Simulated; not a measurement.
# Cs2Zn2Sb2, a composed functional: a self-consistent calculation at fixed positions

Program: an electronic-structure code (development build), plane waves with its own PAW datasets. The cell is a known structure type with other elements put in, then strained and with its atoms displaced. It was generated, and needn't be a real material.

## Input

Lengths are in Å, energies in eV and positions fractional. Keys for the starting density, mixing and convergence are left out.

```yaml
crystal:
  lattice:
    - [4.679213, -0.026748, 0.002762]
    - [-2.362771, 4.121381, -0.06862]
    - [0.006387, -0.179565, 10.899234]
  atoms:
    - { symbol: Cs, position: [0.962724, 0.001895, 0.997588] }
    - { symbol: Cs, position: [0.912697, 0.003865, 0.479151] }
    - { symbol: Zn, position: [0.340819, 0.694757, 0.779776] }
    - { symbol: Zn, position: [0.569261, 0.292467, 0.257653] }
    - { symbol: Sb, position: [0.390436, 0.671709, 0.267718] }
    - { symbol: Sb, position: [0.646028, 0.305464, 0.777854] }
kpoints:
  mp_grid: { grid: [5, 5, 2], shift: [0.5, 0.5, 0.5] }
magnetization:
  spin_polarized: false
scf:
  occupations: { method: fermi_dirac, width: 0.0282 }
  lower_state_search: "off"
hamiltonian:
  pseudopotentials: { kind: paw }
  xc: { exchange: r2scan, correlation: pbe }
basis:
  ecutwfc: 500
```

## Result

- Free energy: -31019.4857 eV per cell, -5169.9143 eV per atom (its zero depends on the PAW datasets)
- Energy extrapolated to zero smearing: -31019.4857 eV per cell
- Valence electrons: 72
- k-points at the start of the run: 25
- Spin: not polarised

Electrons near each atom are the smooth valence density's integral over a sphere (radii in Å: Cs 1.40, Zn 1.40, Sb 1.40). The spheres may overlap, only waves up to 11 Å⁻¹ are summed, and the values aren't ionic charges.

| Atom | Electrons |
|---|---|
| Cs 1 | 6.73 |
| Cs 2 | 6.75 |
| Zn 3 | 11.12 |
| Zn 4 | 11.23 |
| Sb 5 | 13.31 |
| Sb 6 | 13.18 |

Long-wave Fourier components of the smooth valence density, as the integral over the cell of the density times exp(-iG·r), in electrons:

| h k l | d, Å | Re | Im |
|---|---|---|---|
| 0 0 1 | 10.895 | 2.59 | -1.23 |
| 0 0 2 | 5.447 | -32.3 | 13.7 |
| 0 1 0 | 4.106 | -5.36 | -1.07 |
| 1 -1 0 | 4.085 | -6.97 | 3.51 |
| 1 0 0 | 4.046 | -20.5 | 1.27 |
| 0 1 -1 | 3.885 | -2.13 | -0.97 |
| 1 -1 1 | 3.847 | 1.89 | -10.3 |
| 1 0 -1 | 3.812 | 2.87 | -5.51 |
| 1 -1 -1 | 3.804 | -4.15 | 5.85 |
| 0 1 1 | 3.801 | 0.97 | -0.34 |
| 1 0 1 | 3.774 | -3.20 | 4.15 |
| 0 0 3 | 3.632 | -5.02 | 0.79 |
| 0 1 -2 | 3.332 | 20.9 | 3.29 |
| 1 -1 2 | 3.296 | 18.0 | -0.25 |

This state isn't known to be the ground state.
